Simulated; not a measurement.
# Nb2O2CaAs2, PBE with spin-orbit coupling: a self-consistent calculation at fixed positions

Program: an electronic-structure code (development build), plane waves with its own PAW datasets. The cell is a known structure type with other elements put in, at an estimated volume. It was generated, and needn't be a real material.

## Input

Lengths are in Å, energies in eV and positions fractional. Keys for the starting density, mixing and convergence are left out.

```yaml
crystal:
  lattice:
    - [2.66052421, 4.60816189, 0.0]
    - [-2.66052421, 4.60816189, 0.0]
    - [0.0, 0.0, 7.87885089]
  atoms:
    - { symbol: Nb, position: [0.6667, 0.6666, 0.7], spin: 1, spin_axis: [-0.69863, -0.60319, -0.38482] }
    - { symbol: Nb, position: [0.3333, 0.3334, 0.3], spin: 1, spin_axis: [-0.69863, -0.60319, -0.38482] }
    - { symbol: O, position: [0.6667, 0.6666, 0.45] }
    - { symbol: O, position: [0.3333, 0.3334, 0.55] }
    - { symbol: Ca, position: [0.0, 0.0, 0.0] }
    - { symbol: As, position: [0.6667, 0.6666, 0.25] }
    - { symbol: As, position: [0.3333, 0.3334, 0.75] }
kpoints:
  mp_grid: { grid: [4, 4, 3], shift: [0.0, 0.0, 0.5] }
magnetization:
  noncollinear: true
  spin_orbit: true
scf:
  occupations: { method: fermi_dirac, width: 0.1469 }
hamiltonian:
  pseudopotentials: { kind: paw_fr }
  xc: pbe
basis:
  ecutwfc: 420
```

## Result

- Free energy: -21764.2598 eV per cell, -3109.1800 eV per atom (its zero depends on the PAW datasets)
- Energy extrapolated to zero smearing: -21764.0493 eV per cell
- Valence electrons: 78
- k-points at the start of the run: 26
- Spin: spinor wavefunctions
- Total spin moment of the cell: about (-4.0, -3.4, 0.0) μB

Electrons near each atom are the smooth valence density's integral over a sphere (radii in Å: Nb 1.40, O 0.95, Ca 1.40, As 1.40). The spheres may overlap, only waves up to 11 Å⁻¹ are summed, and the values aren't ionic charges. The spin moments are the program's own, under a smooth weight round each atom that overlaps its neighbours', so an atom can show some of a neighbour's spin and they needn't add up to the total.

| Atom | Electrons | Spin moment (x, y, z), μB |
|---|---|---|
| Nb 1 | 11.14 | -1.06, -0.92, -0.01 |
| Nb 2 | 11.14 | -1.06, -0.92, -0.01 |
| O 3 | 5.96 | -0.07, -0.06, 0.00 |
| O 4 | 5.96 | -0.07, -0.06, 0.00 |
| Ca 5 | 8.26 | -0.07, -0.06, 0.00 |
| As 6 | 15.04 | 0.03, 0.03, 0.00 |
| As 7 | 15.04 | 0.03, 0.03, 0.00 |

Long-wave Fourier components of the smooth valence density, as its integral over the cell times exp(-iG·r), in electrons:

| h k l | d, Å | Re | Im |
|---|---|---|---|
| 0 0 1 | 7.879 | -9.18 | 0.00 |
| 0 1 0 | 4.608 | -19.9 | 0.00 |
| 1 0 0 | 4.608 | -19.8 | 0.00 |
| 1 1 0 | 4.608 | -19.8 | 0.00 |
| 0 1 1 | 3.978 | 22.9 | 0.00 |
| 0 1 -1 | 3.978 | 5.54 | 0.00 |
| 1 0 1 | 3.978 | 22.9 | 0.00 |
| 1 0 -1 | 3.978 | 5.52 | 0.00 |
| 1 1 1 | 3.978 | 5.52 | 0.00 |
| 1 1 -1 | 3.978 | 22.9 | 0.00 |
| 0 0 2 | 3.939 | -22.5 | 0.00 |
| 0 1 2 | 2.994 | 20.0 | 0.00 |
| 0 1 -2 | 2.994 | 14.9 | 0.00 |
| 1 0 2 | 2.994 | 19.9 | 0.00 |

This state isn't known to be the ground state.
